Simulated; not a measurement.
# RbPb4P3, a composed functional: a self-consistent calculation at fixed positions

Program: an electronic-structure code (development build), plane waves with its own PAW datasets. The cell is a known structure type with other elements put in, then strained and with its atoms displaced. It was generated, and needn't be a real material.

## Input

Lengths are in Å, energies in eV and positions fractional. Keys for the starting density, mixing and convergence are left out.

```yaml
crystal:
  lattice:
    - [4.384148, -0.123735, -0.026909]
    - [-0.123735, 4.777556, -0.059832]
    - [-0.066746, -0.148413, 11.488026]
  atoms:
    - { symbol: Rb, position: [0.003998, 0.013649, 0.495669] }
    - { symbol: Pb, position: [0.988207, 0.494377, 0.160568] }
    - { symbol: Pb, position: [0.489575, 0.993391, 0.172851] }
    - { symbol: Pb, position: [0.012769, 0.497763, 0.837917] }
    - { symbol: Pb, position: [0.495998, 0.023067, 0.854287] }
    - { symbol: P, position: [0.514551, 0.495946, 0.28898] }
    - { symbol: P, position: [0.48715, 0.491236, 0.724933] }
    - { symbol: P, position: [0.012543, 0.995346, 0.002261] }
kpoints:
  mp_grid: { grid: [3, 3, 1], shift: [0, 0, 0] }
magnetization:
  spin_polarized: false
scf:
  occupations: { method: fermi_dirac }
hamiltonian:
  pseudopotentials: { kind: paw }
  xc:
    exchange: pbe
    correlation: pbe
    exx: [{ coeff: 0.222, omega: 0.614 }, { coeff: 0.118 }]
basis:
  ecutwfc: 420
```

## Result

The hybrid ran on the mesh above. Its free energy and density were then corrected to a 4×4×2 mesh, by adding the change that a PBE run showed between the two meshes.

- Free energy: -53168.0074 eV per cell, -6646.0009 eV per atom (its zero depends on the PAW datasets)
- Valence electrons: 80
- k-points at the start of the run: 5
- Spin: not polarised

Electrons near each atom are the smooth valence density's integral over a sphere (radii in Å: Rb 1.40, Pb 1.40, P 1.39). The spheres may overlap, only waves up to 11 Å⁻¹ are summed, and the values aren't ionic charges.

| Atom | Electrons |
|---|---|
| Rb 1 | 7.43 |
| Pb 2 | 12.13 |
| Pb 3 | 12.09 |
| Pb 4 | 12.18 |
| Pb 5 | 12.10 |
| P 6 | 4.48 |
| P 7 | 4.53 |
| P 8 | 4.35 |

Long-wave Fourier components of the smooth valence density, as its integral over the cell times exp(-iG·r), in electrons:

| h k l | d, Å | Re | Im |
|---|---|---|---|
| 0 0 1 | 11.485 | 22.8 | -1.37 |
| 0 0 2 | 5.742 | -15.9 | 2.43 |
| 0 1 0 | 4.771 | 2.50 | -2.33 |
| 0 1 -1 | 4.447 | -2.78 | 1.05 |
| 1 0 0 | 4.379 | 2.60 | -1.33 |
| 0 1 1 | 4.366 | 0.09 | -1.61 |
| 1 0 -1 | 4.110 | -3.03 | -1.23 |
| 1 0 1 | 4.074 | -0.26 | 0.08 |
| 0 0 3 | 3.828 | -35.6 | 3.40 |
| 0 1 -2 | 3.717 | 11.7 | -0.90 |
| 0 1 2 | 3.624 | 14.1 | 1.16 |
| 1 0 -2 | 3.504 | 10.5 | 1.58 |
| 1 0 2 | 3.461 | 11.8 | -1.38 |
| 1 -1 0 | 3.317 | -21.5 | -1.27 |

This state isn't known to be the ground state.
